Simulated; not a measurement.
# P2S2Zr2, PBE: a self-consistent calculation at fixed positions

Program: an electronic-structure code (development build), plane waves with its own PAW datasets. The cell is a known structure type with other elements put in, at an estimated volume. It was generated, and needn't be a real material.

## Input

Lengths are in Å, energies in eV and positions fractional. Keys for the starting density, mixing and convergence are left out.

```yaml
crystal:
  lattice:
    - [3.639553, 0.0, 0.0]
    - [0.0, 3.639553, 0.0]
    - [0.0, 0.0, 8.273576]
  atoms:
    - { symbol: P, position: [0.0, 0.0, 0.0] }
    - { symbol: P, position: [0.5, 0.5, 0.0] }
    - { symbol: S, position: [0.0, 0.5, 0.622] }
    - { symbol: S, position: [0.5, 0.0, 0.378] }
    - { symbol: Zr, position: [0.0, 0.5, 0.271] }
    - { symbol: Zr, position: [0.5, 0.0, 0.729] }
kpoints:
  mp_grid: { grid: [5, 5, 2], shift: [0.0, 0.0, 0.5] }
magnetization:
  spin_polarized: false
scf:
  occupations: { method: methfessel_paxton, width: 0.059 }
  lower_state_search: "off"
hamiltonian:
  pseudopotentials: { kind: paw }
  xc: pbe
basis:
  ecutwfc: 420
```

## Result

- Free energy: -11690.3001 eV per cell, -1948.3834 eV per atom (its zero depends on the PAW datasets)
- Energy extrapolated to zero smearing: -11690.2999 eV per cell
- Valence electrons: 46
- k-points at the start of the run: 6
- Spin: not polarised

Electrons near each atom are the smooth valence density's integral over a sphere (radii in Å: P 1.39, S 1.32, Zr 1.40). The spheres may overlap, only waves up to 11 Å⁻¹ are summed, and the values aren't ionic charges.

| Atom | Electrons |
|---|---|
| P 1 | 4.55 |
| P 2 | 4.55 |
| S 3 | 5.41 |
| S 4 | 5.41 |
| Zr 5 | 9.91 |
| Zr 6 | 9.91 |

Long-wave Fourier components of the smooth valence density, as its integral over the cell times exp(-iG·r), in electrons:

| h k l | d, Å | Re | Im |
|---|---|---|---|
| 0 0 1 | 8.274 | -1.83 | 0.00 |
| 0 0 2 | 4.137 | -9.20 | 0.00 |
| 0 1 1 | 3.332 | 0.00 | 8.71 |
| 0 1 -1 | 3.332 | 0.00 | -8.71 |
| 1 0 1 | 3.332 | 0.00 | -8.71 |
| 1 0 -1 | 3.332 | 0.00 | 8.71 |
| 0 0 3 | 2.758 | 9.75 | 0.00 |
| 0 1 2 | 2.732 | 0.00 | 1.78 |
| 0 1 -2 | 2.732 | 0.00 | -1.78 |
| 1 0 2 | 2.732 | 0.00 | -1.78 |
| 1 0 -2 | 2.732 | 0.00 | 1.78 |
| 1 1 0 | 2.574 | -11.1 | 0.00 |
| 1 -1 0 | 2.574 | -11.1 | 0.00 |
| 1 1 1 | 2.457 | 5.64 | 0.00 |

This state isn't known to be the ground state.
